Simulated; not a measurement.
# O6B2Ba6Br2, r2SCAN: a self-consistent calculation at fixed positions

Program: an electronic-structure code (development build), plane waves with its own PAW datasets. The cell is a known structure type with other elements put in, at an estimated volume. It was generated, and needn't be a real material.

## Input

Lengths are in Å, energies in eV and positions fractional. Keys for the starting density, mixing and convergence are left out.

```yaml
crystal:
  lattice:
    - [2.848295, 4.933389, 0.0]
    - [-2.848295, 4.933389, 0.0]
    - [0.0, 0.0, 13.983667]
  atoms:
    - { symbol: O, position: [0.5198, 0.5198, 0.25] }
    - { symbol: O, position: [0.4802, 0.0396, 0.75] }
    - { symbol: O, position: [0.9604, 0.5198, 0.25] }
    - { symbol: O, position: [0.4802, 0.4802, 0.75] }
    - { symbol: O, position: [0.5198, 0.9604, 0.25] }
    - { symbol: O, position: [0.0396, 0.4802, 0.75] }
    - { symbol: B, position: [0.3333, 0.3334, 0.75] }
    - { symbol: B, position: [0.6666, 0.6667, 0.25] }
    - { symbol: Ba, position: [0.3333, 0.3334, 0.09766] }
    - { symbol: Ba, position: [0.6666, 0.6667, 0.59766] }
    - { symbol: Ba, position: [0.3333, 0.3334, 0.40234] }
    - { symbol: Ba, position: [0.6667, 0.6667, 0.90234] }
    - { symbol: Ba, position: [0.0, 0.0, 0.25] }
    - { symbol: Ba, position: [0.0, 0.0, 0.75] }
    - { symbol: Br, position: [0.0, 0.0, 0.0] }
    - { symbol: Br, position: [0.0, 0.0, 0.5] }
kpoints:
  mp_grid: { grid: [4, 4, 2], shift: [0.0, 0.0, 0.0] }
magnetization:
  spin_polarized: false
scf:
  occupations: { method: fermi_dirac }
  lower_state_search: "off"
hamiltonian:
  pseudopotentials: { kind: paw }
  xc: r2scan
basis:
  ecutwfc: 500
```

## Result

- Free energy: -45119.4848 eV per cell, -2819.9678 eV per atom (its zero depends on the PAW datasets)
- Energy extrapolated to zero smearing: -45119.3153 eV per cell
- Valence electrons: 116
- k-points at the start of the run: 20
- Spin: not polarised

Electrons near each atom are the smooth valence density's integral over a sphere (radii in Å: O 0.95, B 1.15, Ba 1.40, Br 1.40). The spheres may overlap, only waves up to 11 Å⁻¹ are summed, and the values aren't ionic charges.

| Atom | Electrons |
|---|---|
| O 1 | 5.79 |
| O 2 | 5.79 |
| O 3 | 5.79 |
| O 4 | 5.79 |
| O 5 | 5.79 |
| O 6 | 5.79 |
| B 7 | 4.48 |
| B 8 | 4.48 |
| Ba 9 | 7.36 |
| Ba 10 | 7.36 |
| Ba 11 | 7.36 |
| Ba 12 | 7.36 |
| Ba 13 | 7.36 |
| Ba 14 | 7.36 |
| Br 15 | 6.10 |
| Br 16 | 6.10 |

Long-wave Fourier components of the smooth valence density, as its integral over the cell times exp(-iG·r), in electrons:

| h k l | d, Å | Re | Im |
|---|---|---|---|
| 0 0 2 | 6.992 | -33.0 | 0.00 |
| 1 0 0 | 4.933 | -3.22 | 0.00 |
| 0 1 0 | 4.933 | -3.23 | 0.00 |
| 1 1 0 | 4.933 | -3.22 | 0.00 |
| 1 0 1 | 4.652 | -3.21 | 0.00 |
| 1 0 -1 | 4.652 | 3.21 | 0.00 |
| 0 1 1 | 4.652 | -3.21 | 0.00 |
| 0 1 -1 | 4.652 | 3.21 | 0.00 |
| 1 1 1 | 4.652 | 3.21 | 0.00 |
| 1 1 -1 | 4.652 | -3.21 | 0.00 |
| 1 0 2 | 4.031 | 7.03 | 0.00 |
| 1 0 -2 | 4.031 | 7.03 | 0.00 |
| 0 1 2 | 4.031 | 7.03 | 0.00 |
| 0 1 -2 | 4.031 | 7.03 | 0.00 |

This state isn't known to be the ground state.
